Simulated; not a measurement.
# Br6Pr2, a composed functional: a self-consistent calculation at fixed positions

Program: an electronic-structure code (development build), plane waves with its own PAW datasets. The cell is a known structure type with other elements put in, at an estimated volume. It was generated, and needn't be a real material.

## Input

Lengths are in Å, energies in eV and positions fractional. Keys for the starting density, mixing and convergence are left out.

```yaml
crystal:
  lattice:
    - [8.012699, 0.0, 0.0]
    - [-4.00635, 6.939202, 0.0]
    - [0.0, 0.0, 4.539034]
  atoms:
    - { symbol: Br, position: [0.38506, 0.29878, 0.25] }
    - { symbol: Br, position: [0.08628, 0.38506, 0.75] }
    - { symbol: Br, position: [0.70122, 0.08628, 0.25] }
    - { symbol: Br, position: [0.61494, 0.70122, 0.75] }
    - { symbol: Br, position: [0.91372, 0.61494, 0.25] }
    - { symbol: Br, position: [0.29878, 0.91372, 0.75] }
    - { symbol: Pr, position: [0.3333, 0.6667, 0.25] }
    - { symbol: Pr, position: [0.6666, 0.3333, 0.75] }
kpoints:
  mp_grid: { grid: [3, 3, 4], shift: [0.0, 0.0, 0.0] }
magnetization:
  spin_polarized: false
scf:
  occupations: { method: fermi_dirac }
  lower_state_search: "off"
hamiltonian:
  pseudopotentials: { kind: paw }
  xc: { exchange: b88, correlation: none }
basis:
  ecutwfc: 420
```

## Result

- Free energy: -30244.5534 eV per cell, -3780.5692 eV per atom (its zero depends on the PAW datasets)
- Energy extrapolated to zero smearing: -30244.0551 eV per cell
- Valence electrons: 68
- k-points at the start of the run: 15
- Spin: not polarised

Electrons near each atom are the smooth valence density's integral over a sphere (radii in Å: Br 1.40, Pr 1.40). The spheres may overlap, only waves up to 11 Å⁻¹ are summed, and the values aren't ionic charges.

| Atom | Electrons |
|---|---|
| Br 1 | 6.10 |
| Br 2 | 6.10 |
| Br 3 | 6.10 |
| Br 4 | 6.10 |
| Br 5 | 6.10 |
| Br 6 | 6.10 |
| Pr 7 | 10.23 |
| Pr 8 | 10.23 |

Long-wave Fourier components of the smooth valence density, as its integral over the cell times exp(-iG·r), in electrons:

| h k l | d, Å | Re | Im |
|---|---|---|---|
| 0 1 0 | 6.939 | -12.8 | 0.00 |
| 1 -1 0 | 6.939 | -12.8 | 0.00 |
| 1 0 0 | 6.939 | -12.8 | 0.00 |
| 1 -2 0 | 4.006 | 5.46 | 0.00 |
| 1 1 0 | 4.006 | 5.46 | 0.01 |
| 2 -1 0 | 4.006 | 5.46 | 0.01 |
| 0 1 1 | 3.799 | 5.96 | 0.00 |
| 0 1 -1 | 3.799 | -5.96 | 0.00 |
| 1 -1 1 | 3.799 | 5.96 | 0.00 |
| 1 -1 -1 | 3.799 | -5.96 | 0.00 |
| 1 0 1 | 3.799 | -5.96 | 0.00 |
| 1 0 -1 | 3.799 | 5.96 | 0.00 |
| 0 2 0 | 3.470 | -8.11 | 0.00 |
| 2 -2 0 | 3.470 | -8.10 | 0.00 |

This state isn't known to be the ground state.
